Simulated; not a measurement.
# Ho2Ca2Ge2, r2SCAN: a self-consistent calculation at fixed positions

Program: an electronic-structure code (development build), plane waves with its own PAW datasets. The cell is a known structure type with other elements put in, then strained and with its atoms displaced. It was generated, and needn't be a real material.

## Input

Lengths are in Å, energies in eV and positions fractional. Keys for the starting density, mixing and convergence are left out.

```yaml
crystal:
  lattice:
    - [4.632783, -0.025808, -0.010317]
    - [-0.025808, 4.502468, 0.014478]
    - [-0.017731, 0.024883, 8.01185]
  atoms:
    - { symbol: Ho, position: [0.018572, 0.006129, 0.994727] }
    - { symbol: Ho, position: [0.476675, 0.511586, 0.995022] }
    - { symbol: Ca, position: [0.518122, 0.005009, 0.668772] }
    - { symbol: Ca, position: [0.9993, 0.500705, 0.33649] }
    - { symbol: Ge, position: [0.511391, 0.990795, 0.228658] }
    - { symbol: Ge, position: [0.006606, 0.510621, 0.777566] }
kpoints:
  mp_grid: { grid: [4, 4, 3], shift: [0.0, 0.0, 0.5] }
magnetization:
  spin_polarized: false
scf:
  occupations: { method: fermi_dirac, width: 0.1151 }
  lower_state_search: standard
hamiltonian:
  pseudopotentials: { kind: paw }
  xc: r2scan
basis:
  ecutwfc: 500
```

## Result

- Free energy: -34908.5803 eV per cell, -5818.0967 eV per atom (its zero depends on the PAW datasets)
- Energy extrapolated to zero smearing: -34908.1404 eV per cell
- Valence electrons: 90
- k-points at the start of the run: 26
- Spin: not polarised

Electrons near each atom are the smooth valence density's integral over a sphere (radii in Å: Ho 1.40, Ca 1.40, Ge 1.40). The spheres may overlap, only waves up to 11 Å⁻¹ are summed, and the values aren't ionic charges.

| Atom | Electrons |
|---|---|
| Ho 1 | 19.07 |
| Ho 2 | 19.07 |
| Ca 3 | 8.33 |
| Ca 4 | 8.31 |
| Ge 5 | 13.00 |
| Ge 6 | 13.08 |

Long-wave Fourier components of the smooth valence density, as its integral over the cell times exp(-iG·r), in electrons:

| h k l | d, Å | Re | Im |
|---|---|---|---|
| 0 0 1 | 8.012 | 34.0 | 1.32 |
| 1 0 0 | 4.633 | 0.12 | -3.23 |
| 0 1 0 | 4.502 | 0.05 | 1.86 |
| 1 0 -1 | 4.018 | -0.47 | -15.2 |
| 0 0 2 | 4.006 | 3.44 | 3.15 |
| 1 0 1 | 4.003 | 1.04 | 5.98 |
| 0 1 1 | 3.936 | -0.10 | -9.55 |
| 0 1 -1 | 3.914 | -0.32 | 11.2 |
| 1 -1 0 | 3.247 | -4.00 | 3.48 |
| 1 1 0 | 3.211 | -3.76 | 0.94 |
| 1 0 -2 | 3.037 | -0.54 | -19.9 |
| 1 0 2 | 3.023 | 1.65 | 11.4 |
| 1 -1 -1 | 3.017 | 28.4 | 1.09 |
| 0 1 2 | 3.002 | -0.77 | -16.1 |

This state isn't known to be the ground state.
